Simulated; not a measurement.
# ScRh, r2SCAN: a self-consistent calculation at fixed positions

Program: an electronic-structure code (development build), plane waves with its own PAW datasets. The cell is a known structure type with other elements put in, at an estimated volume. It was generated, and needn't be a real material.

## Input

Lengths are in Å, energies in eV and positions fractional. Keys for the starting density, mixing and convergence are left out.

```yaml
crystal:
  lattice:
    - [3.15489, 0.0, 0.0]
    - [0.0, 3.15489, 0.0]
    - [0.0, 0.0, 3.15489]
  atoms:
    - { symbol: Sc, position: [0.5, 0.5, 0.5] }
    - { symbol: Rh, position: [0.0, 0.0, 0.0] }
kpoints:
  mp_grid: { grid: [6, 6, 6], shift: [0.5, 0.5, 0.5] }
magnetization:
  spin_polarized: false
scf:
  occupations: { method: fermi_dirac }
  lower_state_search: "off"
hamiltonian:
  pseudopotentials: { kind: paw }
  xc: r2scan
basis:
  ecutwfc: 500
```

## Result

- Free energy: -8558.0661 eV per cell, -4279.0330 eV per atom (its zero depends on the PAW datasets)
- Energy extrapolated to zero smearing: -8558.0623 eV per cell
- Valence electrons: 28
- k-points at the start of the run: 10
- Spin: not polarised

Electrons near each atom are the smooth valence density's integral over a sphere (radii in Å: Sc 1.40, Rh 1.40). The spheres may overlap, only waves up to 11 Å⁻¹ are summed, and the values aren't ionic charges.

| Atom | Electrons |
|---|---|
| Sc 1 | 9.82 |
| Rh 2 | 16.44 |

Long-wave Fourier components of the smooth valence density, as its integral over the cell times exp(-iG·r), in electrons:

| h k l | d, Å | Re | Im |
|---|---|---|---|
| 0 0 1 | 3.155 | 4.62 | 0.00 |
| 0 1 0 | 3.155 | 4.62 | 0.00 |
| 1 0 0 | 3.155 | 4.62 | 0.00 |
| 0 1 1 | 2.231 | 12.4 | 0.00 |
| 0 1 -1 | 2.231 | 12.4 | 0.00 |
| 1 0 1 | 2.231 | 12.4 | 0.00 |
| 1 0 -1 | 2.231 | 12.4 | 0.00 |
| 1 1 0 | 2.231 | 12.4 | 0.00 |
| 1 -1 0 | 2.231 | 12.4 | 0.00 |
| 1 1 1 | 1.821 | 2.09 | 0.00 |
| 1 1 -1 | 1.821 | 2.09 | 0.00 |
| 1 -1 1 | 1.821 | 2.09 | 0.00 |
| 1 -1 -1 | 1.821 | 2.09 | 0.00 |
| 0 0 2 | 1.577 | 6.88 | 0.00 |

This state isn't known to be the ground state.
